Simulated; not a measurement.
# Cu6S4K2, LDA: a self-consistent calculation at fixed positions

Program: an electronic-structure code (development build), plane waves with its own PAW datasets. The cell is a slab in vacuum. It was generated, and needn't be a real material.

## Input

Lengths are in Å, energies in eV and positions fractional. Keys for the starting density, mixing and convergence are left out.

```yaml
crystal:
  lattice:
    - [8.259598, 0.0, 0.0]
    - [0.021977, 4.045683, 0.0]
    - [0.0, 0.0, 17.778389]
  atoms:
    - { symbol: Cu, position: [0.805579, 0.834028, 0.246188] }
    - { symbol: Cu, position: [0.532574, 0.784972, 0.138023] }
    - { symbol: S, position: [0.620552, 0.741094, 0.349865] }
    - { symbol: S, position: [0.740669, 0.73963, 0.049317] }
    - { symbol: Cu, position: [0.906109, 0.27199, 0.335044] }
    - { symbol: Cu, position: [0.519993, 0.215261, 0.044558] }
    - { symbol: K, position: [0.233103, 0.727888, 0.285128] }
    - { symbol: K, position: [0.147478, 0.709248, 0.08205] }
    - { symbol: Cu, position: [0.629503, 0.264478, 0.249143] }
    - { symbol: Cu, position: [0.74135, 0.310543, 0.137318] }
    - { symbol: S, position: [0.979541, 0.278149, 0.213344] }
    - { symbol: S, position: [0.425994, 0.250291, 0.181569] }
kpoints:
  mp_grid: { grid: [2, 5, 1], shift: [0.0, 0.5, 0.0] }
magnetization:
  spin_polarized: false
scf:
  occupations: { method: fermi_dirac }
  lower_state_search: "off"
hamiltonian:
  pseudopotentials: { kind: paw }
  xc: lda
basis:
  ecutwfc: 420
```

## Result

- Free energy: -45804.4844 eV per cell, -3817.0404 eV per atom (its zero depends on the PAW datasets)
- Energy extrapolated to zero smearing: -45804.4646 eV per cell
- Valence electrons: 156
- k-points at the start of the run: 6
- Spin: not polarised

Electrons near each atom are the smooth valence density's integral over a sphere (radii in Å: Cu 1.40, S 1.32, K 1.40). The spheres may overlap, only waves up to 11 Å⁻¹ are summed, and the values aren't ionic charges.

| Atom | Electrons |
|---|---|
| Cu 1 | 18.60 |
| Cu 2 | 18.77 |
| S 3 | 5.06 |
| S 4 | 5.19 |
| Cu 5 | 18.28 |
| Cu 6 | 18.27 |
| K 7 | 7.84 |
| K 8 | 7.81 |
| Cu 9 | 18.96 |
| Cu 10 | 18.76 |
| S 11 | 5.33 |
| S 12 | 5.54 |

Long-wave Fourier components of the smooth valence density, as the integral over the cell of the density times exp(-iG·r), in electrons:

| h k l | d, Å | Re | Im |
|---|---|---|---|
| 0 0 1 | 17.778 | 45.1 | -118 |
| 0 0 2 | 8.889 | -44.8 | -39.1 |
| 1 0 0 | 8.259 | -26.3 | 58.0 |
| 1 0 1 | 7.491 | 16.5 | 21.8 |
| 1 0 -1 | 7.491 | -79.9 | -1.81 |
| 1 0 2 | 6.051 | -1.43 | 6.47 |
| 1 0 -2 | 6.051 | -22.5 | -62.0 |
| 0 0 3 | 5.926 | 2.09 | 1.40 |
| 1 0 3 | 4.815 | 4.80 | 10.4 |
| 1 0 -3 | 4.815 | 27.0 | -20.2 |
| 0 0 4 | 4.445 | 0.92 | -26.5 |
| 2 0 0 | 4.130 | 1.89 | -10.6 |
| 0 1 0 | 4.046 | 1.93 | -20.8 |
| 2 0 1 | 4.023 | 4.66 | -11.5 |

This state isn't known to be the ground state.
